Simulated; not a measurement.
# Nd4Ag2S8Ta2, a composed functional: a self-consistent calculation at fixed positions

Program: an electronic-structure code (development build), plane waves with its own PAW datasets. The cell is a known structure type with other elements put in, at an estimated volume. It was generated, and needn't be a real material.

## Input

Lengths are in Å, energies in eV and positions fractional. Keys for the starting density, mixing and convergence are left out.

```yaml
crystal:
  lattice:
    - [-5.713956, 0.0, 0.0]
    - [2.856978, 0.0, 11.278176]
    - [2.856978, 6.507747, 0.0]
  atoms:
    - { symbol: Nd, position: [0.55477, 0.10954, 0.75] }
    - { symbol: Nd, position: [0.19523, 0.39046, 0.75] }
    - { symbol: Nd, position: [0.44523, 0.89046, 0.25] }
    - { symbol: Nd, position: [0.80477, 0.60954, 0.25] }
    - { symbol: Ag, position: [0.875, 0.75, 0.75] }
    - { symbol: Ag, position: [0.125, 0.25, 0.25] }
    - { symbol: S, position: [0.25634, 0.13708, 0.05] }
    - { symbol: S, position: [0.88074, 0.13708, 0.45] }
    - { symbol: S, position: [0.56926, 0.36292, 0.45] }
    - { symbol: S, position: [0.79366, 0.36292, 0.05] }
    - { symbol: S, position: [0.74366, 0.86292, 0.95] }
    - { symbol: S, position: [0.11926, 0.86292, 0.55] }
    - { symbol: S, position: [0.43074, 0.63708, 0.55] }
    - { symbol: S, position: [0.20634, 0.63708, 0.95] }
    - { symbol: Ta, position: [0.375, 0.75, 0.75] }
    - { symbol: Ta, position: [0.625, 0.25, 0.25] }
kpoints:
  mp_grid: { grid: [4, 2, 3], shift: [0.0, 0.0, 0.0] }
magnetization:
  spin_polarized: false
scf:
  occupations: { method: fermi_dirac, width: 0.0376 }
  lower_state_search: "off"
hamiltonian:
  pseudopotentials: { kind: paw }
  xc: { exchange: { rpbe: 0.79, rpw86: 0.21 }, correlation: pbe }
basis:
  ecutwfc: 420
```

## Result

- Free energy: -71798.9720 eV per cell, -4487.4357 eV per atom (its zero depends on the PAW datasets)
- Energy extrapolated to zero smearing: -71798.7382 eV per cell
- Valence electrons: 168
- k-points at the start of the run: 14
- Spin: not polarised

Electrons near each atom are the smooth valence density's integral over a sphere (radii in Å: Nd 1.40, Ag 1.40, S 1.32, Ta 1.40). The spheres may overlap, only waves up to 11 Å⁻¹ are summed, and the values aren't ionic charges.

| Atom | Electrons |
|---|---|
| Nd 1 | 11.46 |
| Nd 2 | 11.46 |
| Nd 3 | 11.46 |
| Nd 4 | 11.46 |
| Ag 5 | 18.30 |
| Ag 6 | 18.30 |
| S 7 | 5.56 |
| S 8 | 5.56 |
| S 9 | 5.56 |
| S 10 | 5.56 |
| S 11 | 5.56 |
| S 12 | 5.56 |
| S 13 | 5.56 |
| S 14 | 5.56 |
| Ta 15 | 12.08 |
| Ta 16 | 12.08 |

Long-wave Fourier components of the smooth valence density, as its integral over the cell times exp(-iG·r), in electrons:

| h k l | d, Å | Re | Im |
|---|---|---|---|
| 0 2 0 | 5.639 | -51.7 | 0.00 |
| 0 1 1 | 5.637 | -35.8 | 0.00 |
| 0 1 -1 | 5.637 | 35.8 | 0.00 |
| 1 0 0 | 5.097 | -3.07 | 0.00 |
| 1 0 -1 | 5.097 | -3.07 | 0.00 |
| 1 -1 0 | 5.097 | -3.09 | 0.00 |
| 1 -1 -1 | 5.097 | 3.08 | 0.00 |
| 1 1 0 | 4.295 | -20.4 | 0.00 |
| 1 1 -1 | 4.295 | 20.4 | 0.00 |
| 1 -2 0 | 4.295 | -20.4 | 0.00 |
| 1 -2 -1 | 4.295 | -20.4 | 0.00 |
| 1 2 0 | 3.417 | -2.28 | 0.00 |
| 1 2 -1 | 3.417 | -2.28 | 0.00 |
| 1 -3 0 | 3.417 | -2.28 | 0.00 |

This state isn't known to be the ground state.
